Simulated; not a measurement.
# Na2Br2, PBE0: a self-consistent calculation at fixed positions

Program: an electronic-structure code (development build), plane waves with its own PAW datasets. The cell is strained, with displaced atoms. It was generated, and needn't be a real material.

## Input

Lengths are in Å, energies in eV and positions fractional. Keys for the starting density, mixing and convergence are left out.

```yaml
crystal:
  lattice:
    - [-2.969015, -0.001729, 2.97148]
    - [2.967029, 0.006265, 2.969494]
    - [0.007994, 5.951536, 0.004536]
  atoms:
    - { symbol: Na, position: [0.974597, 0.053099, 0.98611] }
    - { symbol: Na, position: [0.399608, 0.477763, 0.498038] }
    - { symbol: Br, position: [0.937488, 0.988836, 0.471023] }
    - { symbol: Br, position: [0.536494, 0.418274, 0.988108] }
kpoints:
  mp_grid: { grid: [3, 3, 2], shift: [0, 0, 0] }
magnetization:
  spin_polarized: false
scf:
  occupations: { method: methfessel_paxton, width: 0.023 }
hamiltonian:
  pseudopotentials: { kind: paw }
  xc: pbe0
basis:
  ecutwfc: 420
```

## Result

The hybrid ran on the mesh above. Its free energy and density were then corrected to a 4×4×3 mesh, by adding the change that a PBE run showed between the two meshes.

- Free energy: -8549.5114 eV per cell, -2137.3779 eV per atom (its zero depends on the PAW datasets)
- Valence electrons: 32
- k-points at the start of the run: 10
- Spin: not polarised

Electrons near each atom are the smooth valence density's integral over a sphere (radii in Å: Na 1.40, Br 1.40). The spheres may overlap, only waves up to 11 Å⁻¹ are summed, and the values aren't ionic charges.

| Atom | Electrons |
|---|---|
| Na 1 | 8.39 |
| Na 2 | 8.22 |
| Br 3 | 6.15 |
| Br 4 | 6.19 |

Long-wave Fourier components of the smooth valence density, as the integral over the cell of the density times exp(-iG·r), in electrons:

| h k l | d, Å | Re | Im |
|---|---|---|---|
| 0 0 1 | 5.952 | 0.06 | -0.01 |
| 1 0 0 | 4.201 | 1.09 | -0.38 |
| 0 1 0 | 4.198 | 0.25 | -5.44 |
| 0 1 1 | 3.435 | 7.15 | -3.61 |
| 1 0 -1 | 3.433 | 5.62 | 4.93 |
| 1 0 1 | 3.430 | 5.70 | 4.51 |
| 0 1 -1 | 3.425 | 6.41 | -3.13 |
| 0 0 2 | 2.976 | 18.7 | 2.75 |
| 1 1 0 | 2.970 | 16.6 | 5.53 |
| 1 -1 0 | 2.968 | 16.4 | 5.23 |
| 1 1 1 | 2.659 | 2.12 | -5.54 |
| 1 -1 -1 | 2.659 | -0.49 | -2.33 |
| 1 1 -1 | 2.656 | 1.57 | -6.12 |
| 1 -1 1 | 2.653 | -0.46 | -1.99 |

This state isn't known to be the ground state.
